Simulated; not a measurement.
# Mn, PBE: a self-consistent calculation at fixed positions

Program: an electronic-structure code (development build), plane waves with its own PAW datasets. The system is an isolated atom, molecule or cluster in a periodic box.

## Input

Lengths are in Å, energies in eV and positions fractional. Keys for the starting density, mixing and convergence are left out.

```yaml
crystal:
  lattice:
    - [7.421647, 0.0, 0.0]
    - [0.0, 6.286623, 0.0]
    - [0.0, 0.0, 8.088125]
  atoms:
    - { symbol: Mn, position: [0.537896, 0.326764, 0.04985] }
kpoints:
  mp_grid: { grid: [1, 1, 1], shift: [0.0, 0.0, 0.0] }
magnetization:
  spin_polarized: false
scf:
  occupations: { method: fermi_dirac }
  lower_state_search: "off"
hamiltonian:
  pseudopotentials: { kind: paw }
  xc: pbe
basis:
  ecutwfc: 420
```

## Result

- Free energy: -3890.9382 eV per cell, -3890.9382 eV per atom (its zero depends on the PAW datasets)
- Energy extrapolated to zero smearing: -3890.5339 eV per cell
- Valence electrons: 15
- k-points at the start of the run: 1
- Spin: not polarised

Electrons near each atom are the smooth valence density's integral over a sphere (radii in Å: Mn 1.40). The spheres may overlap, only waves up to 11 Å⁻¹ are summed, and the values aren't ionic charges.

| Atom | Electrons |
|---|---|
| Mn 1 | 13.66 |

Long-wave Fourier components of the smooth valence density, as its integral over the cell times exp(-iG·r), in electrons:

| h k l | d, Å | Re | Im |
|---|---|---|---|
| 0 0 1 | 8.088 | 13.3 | -4.32 |
| 1 0 0 | 7.422 | -13.5 | 3.27 |
| 0 1 0 | 6.287 | -6.22 | -11.9 |
| 1 0 1 | 5.468 | -11.1 | 6.85 |
| 1 0 -1 | 5.468 | -13.0 | -0.98 |
| 0 1 1 | 4.964 | -9.08 | -8.90 |
| 0 1 -1 | 4.964 | -2.14 | -12.5 |
| 1 1 0 | 4.797 | 8.30 | 9.46 |
| 1 -1 0 | 4.797 | 3.04 | -12.2 |
| 1 1 1 | 4.126 | 10.3 | 6.14 |
| 1 1 -1 | 4.126 | 4.75 | 11.0 |
| 1 -1 1 | 4.126 | -0.83 | -12.0 |
| 1 -1 -1 | 4.126 | 6.34 | -10.2 |
| 0 0 2 | 4.044 | 9.68 | -7.01 |

This state isn't known to be the ground state.
